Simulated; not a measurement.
# KTmS2, PBE: a self-consistent calculation at fixed positions

Program: an electronic-structure code (development build), plane waves with its own PAW datasets. The cell is disordered. It was generated, and needn't be a real material.

## Input

Lengths are in Å, energies in eV and positions fractional. Keys for the starting density, mixing and convergence are left out.

```yaml
crystal:
  lattice:
    - [5.250473, 0.249518, 0.428648]
    - [-0.554899, 4.143094, 0.627643]
    - [0.005365, 0.076542, 4.948028]
  atoms:
    - { symbol: K, position: [0.340713, 0.814759, 0.179955] }
    - { symbol: Tm, position: [0.914276, 0.539308, 0.757065] }
    - { symbol: S, position: [0.409304, 0.38415, 0.741987] }
    - { symbol: S, position: [0.805738, 0.134371, 0.346787] }
kpoints:
  mp_grid: { grid: [4, 4, 4], shift: [0.0, 0.0, 0.5] }
magnetization:
  spin_polarized: false
scf:
  occupations: { method: fermi_dirac }
  lower_state_search: "off"
hamiltonian:
  pseudopotentials: { kind: paw }
  xc: pbe
basis:
  ecutwfc: 420
```

## Result

- Free energy: -16257.8019 eV per cell, -4064.4505 eV per atom (its zero depends on the PAW datasets)
- Energy extrapolated to zero smearing: -16257.5751 eV per cell
- Valence electrons: 44
- k-points at the start of the run: 32
- Spin: not polarised

Electrons near each atom are the smooth valence density's integral over a sphere (radii in Å: K 1.40, Tm 1.40, S 1.32). The spheres may overlap, only waves up to 11 Å⁻¹ are summed, and the values aren't ionic charges.

| Atom | Electrons |
|---|---|
| K 1 | 7.90 |
| Tm 2 | 20.76 |
| S 3 | 5.29 |
| S 4 | 5.19 |

Long-wave Fourier components of the smooth valence density, as its integral over the cell times exp(-iG·r), in electrons:

| h k l | d, Å | Re | Im |
|---|---|---|---|
| 1 0 0 | 5.236 | 10.6 | 5.90 |
| 0 0 1 | 4.859 | 0.92 | 13.8 |
| 0 1 0 | 4.154 | -15.6 | 4.53 |
| 1 0 1 | 3.746 | -10.1 | 10.2 |
| 0 1 1 | 3.463 | -0.18 | -19.0 |
| 1 -1 0 | 3.402 | -15.7 | -8.54 |
| 1 0 -1 | 3.402 | 7.39 | -16.8 |
| 1 1 0 | 3.124 | -9.13 | -5.29 |
| 0 1 -1 | 2.921 | -1.15 | 23.3 |
| 1 -1 -1 | 2.893 | -15.9 | 1.72 |
| 1 1 1 | 2.883 | -1.64 | -20.9 |
| 1 -1 1 | 2.691 | 11.0 | -4.75 |
| 2 0 0 | 2.618 | 4.33 | 19.9 |
| 1 1 -1 | 2.430 | -0.36 | 14.1 |

This state isn't known to be the ground state.
